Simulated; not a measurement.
# Te2O8Cd2Li4, r2SCAN: a self-consistent calculation at fixed positions

Program: an electronic-structure code (development build), plane waves with its own PAW datasets. The cell is a known structure type with other elements put in, at an estimated volume. It was generated, and needn't be a real material.

## Input

Lengths are in Å, energies in eV and positions fractional. Keys for the starting density, mixing and convergence are left out.

```yaml
crystal:
  lattice:
    - [7.04264, 0.0, 0.0]
    - [0.0, 5.801693, 0.0]
    - [0.0, 0.0, 5.441076]
  atoms:
    - { symbol: Te, position: [0.5, 0.187, 0.001] }
    - { symbol: Te, position: [0.0, 0.813, 0.501] }
    - { symbol: O, position: [0.5, 0.194, 0.38] }
    - { symbol: O, position: [0.0, 0.806, 0.88] }
    - { symbol: O, position: [0.286, 0.34, 0.893] }
    - { symbol: O, position: [0.214, 0.66, 0.393] }
    - { symbol: O, position: [0.714, 0.34, 0.893] }
    - { symbol: O, position: [0.786, 0.66, 0.393] }
    - { symbol: Cd, position: [0.0, 0.179, 0.0] }
    - { symbol: Cd, position: [0.5, 0.821, 0.5] }
    - { symbol: Li, position: [0.259, 0.333, 0.51] }
    - { symbol: Li, position: [0.241, 0.667, 0.01] }
    - { symbol: Li, position: [0.741, 0.333, 0.51] }
    - { symbol: Li, position: [0.759, 0.667, 0.01] }
    - { symbol: O, position: [0.0, 0.16, 0.441] }
    - { symbol: O, position: [0.5, 0.84, 0.941] }
kpoints:
  mp_grid: { grid: [3, 3, 4], shift: [0.0, 0.5, 0.0] }
magnetization:
  spin_polarized: false
scf:
  occupations: { method: fermi_dirac }
  lower_state_search: "off"
hamiltonian:
  pseudopotentials: { kind: paw }
  xc: r2scan
basis:
  ecutwfc: 500
```

## Result

- Free energy: -35895.2539 eV per cell, -2243.4534 eV per atom (its zero depends on the PAW datasets)
- Energy extrapolated to zero smearing: -35895.2525 eV per cell
- Valence electrons: 132
- k-points at the start of the run: 12
- Spin: not polarised

Electrons near each atom are the smooth valence density's integral over a sphere (radii in Å: Te 1.40, O 0.95, Cd 1.40, Li 1.40). The spheres may overlap, only waves up to 11 Å⁻¹ are summed, and the values aren't ionic charges.

| Atom | Electrons |
|---|---|
| Te 1 | 14.83 |
| Te 2 | 14.83 |
| O 3 | 5.67 |
| O 4 | 5.67 |
| O 5 | 5.78 |
| O 6 | 5.78 |
| O 7 | 5.78 |
| O 8 | 5.78 |
| Cd 9 | 18.59 |
| Cd 10 | 18.59 |
| Li 11 | 3.19 |
| Li 12 | 3.19 |
| Li 13 | 3.19 |
| Li 14 | 3.19 |
| O 15 | 5.64 |
| O 16 | 5.64 |

Long-wave Fourier components of the smooth valence density, as its integral over the cell times exp(-iG·r), in electrons:

| h k l | d, Å | Re | Im |
|---|---|---|---|
| 0 1 0 | 5.802 | 18.3 | 0.00 |
| 1 1 0 | 4.478 | 0.00 | -1.94 |
| 1 -1 0 | 4.478 | 0.00 | 1.94 |
| 1 0 1 | 4.306 | 3.37 | 0.56 |
| 1 0 -1 | 4.306 | 3.37 | -0.56 |
| 0 1 1 | 3.969 | 1.34 | -39.6 |
| 0 1 -1 | 3.969 | -1.34 | -39.6 |
| 2 0 0 | 3.521 | 44.2 | 0.00 |
| 1 1 1 | 3.458 | 3.83 | 1.97 |
| 1 1 -1 | 3.458 | 3.83 | -1.97 |
| 1 -1 1 | 3.458 | 3.83 | 1.97 |
| 1 -1 -1 | 3.458 | 3.83 | -1.97 |
| 2 1 0 | 3.010 | 39.4 | 0.00 |
| 2 -1 0 | 3.010 | 39.4 | 0.00 |

This state isn't known to be the ground state.
